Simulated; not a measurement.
# Fe4Cl4O4, PBE +U: a self-consistent calculation at fixed positions

Program: an electronic-structure code (development build), plane waves with its own PAW datasets. The cell matches entry 2106381 of the Crystallography Open Database, at 1.024 times its volume per atom.

## Input

Lengths are in Å, energies in eV and positions fractional. Keys for the starting density, mixing and convergence are left out.

```yaml
crystal:
  lattice:
    - [3.80934038, 0.0, 0.0]
    - [0.0, 15.95690361, 0.0]
    - [0.0, 0.0, 3.32763015]
  atoms:
    - { symbol: Fe, position: [0.25, 0.05784, 0.75] }
    - { symbol: Fe, position: [0.25, 0.55784, 0.75] }
    - { symbol: Fe, position: [0.75, 0.44216, 0.25] }
    - { symbol: Fe, position: [0.75, 0.94216, 0.25] }
    - { symbol: Cl, position: [0.25, 0.165015, 0.25] }
    - { symbol: Cl, position: [0.25, 0.665015, 0.25] }
    - { symbol: Cl, position: [0.75, 0.334985, 0.75] }
    - { symbol: Cl, position: [0.75, 0.834985, 0.75] }
    - { symbol: O, position: [0.25, 0.47584, 0.25] }
    - { symbol: O, position: [0.25, 0.97584, 0.25] }
    - { symbol: O, position: [0.75, 0.02416, 0.75] }
    - { symbol: O, position: [0.75, 0.52416, 0.75] }
kpoints:
  mp_grid: { grid: [5, 2, 5], shift: [0.5, 0.5, 0.0] }
magnetization:
  spin_polarized: true
scf:
  occupations: { method: fermi_dirac }
hamiltonian:
  pseudopotentials: { kind: paw }
  xc: pbe
  hubbard:
    projectors: all-electron-ortho-atomic
    sites: [{ species: Fe, l: d, u_eff: 3.14 }]
basis:
  ecutwfc: 420
```

## Result

- Free energy: -24506.4108 eV per cell, -2042.2009 eV per atom (its zero depends on the PAW datasets)
- Energy extrapolated to zero smearing: -24506.4088 eV per cell
- Valence electrons: 116
- k-points at the start of the run: 25 (the crystal's symmetry wasn't imposed)
- Spin: collinear
- Total spin moment of the cell: about 0.0 μB

Electrons near each atom are the smooth valence density's integral over a sphere (radii in Å: Fe 1.40, Cl 1.28, O 0.95). The spheres may overlap, only waves up to 11 Å⁻¹ are summed, and the values aren't ionic charges. The spin moments are the program's own, from other spheres that don't overlap.

| Atom | Electrons | Spin moment, μB |
|---|---|---|
| Fe 1 | 15.51 | 3.80 |
| Fe 2 | 15.51 | 3.80 |
| Fe 3 | 15.51 | -3.80 |
| Fe 4 | 15.51 | -3.80 |
| Cl 5 | 6.23 | 0.19 |
| Cl 6 | 6.23 | 0.19 |
| Cl 7 | 6.23 | -0.19 |
| Cl 8 | 6.23 | -0.19 |
| O 9 | 5.72 | -0.01 |
| O 10 | 5.72 | -0.01 |
| O 11 | 5.72 | 0.01 |
| O 12 | 5.72 | 0.01 |

Long-wave Fourier components of the smooth valence density, as its integral over the cell times exp(-iG·r), in electrons:

| h k l | d, Å | Re | Im |
|---|---|---|---|
| 0 2 0 | 7.979 | 54.4 | 0.00 |
| 0 4 0 | 3.989 | 12.5 | 0.00 |
| 1 2 0 | 3.438 | -40.3 | 0.00 |
| 1 -2 0 | 3.438 | 40.3 | 0.00 |
| 0 2 1 | 3.071 | 22.6 | 0.00 |
| 0 2 -1 | 3.071 | -22.6 | 0.00 |
| 1 4 0 | 2.755 | -22.4 | 0.00 |
| 1 -4 0 | 2.755 | 22.4 | 0.00 |
| 0 6 0 | 2.659 | -2.16 | 0.00 |
| 0 4 1 | 2.555 | 58.3 | 0.00 |
| 0 4 -1 | 2.555 | -58.3 | 0.00 |
| 1 0 1 | 2.506 | 14.0 | 0.00 |
| 1 0 -1 | 2.506 | -14.0 | 0.00 |
| 1 2 1 | 2.391 | 19.0 | 0.00 |

This state isn't known to be the ground state.
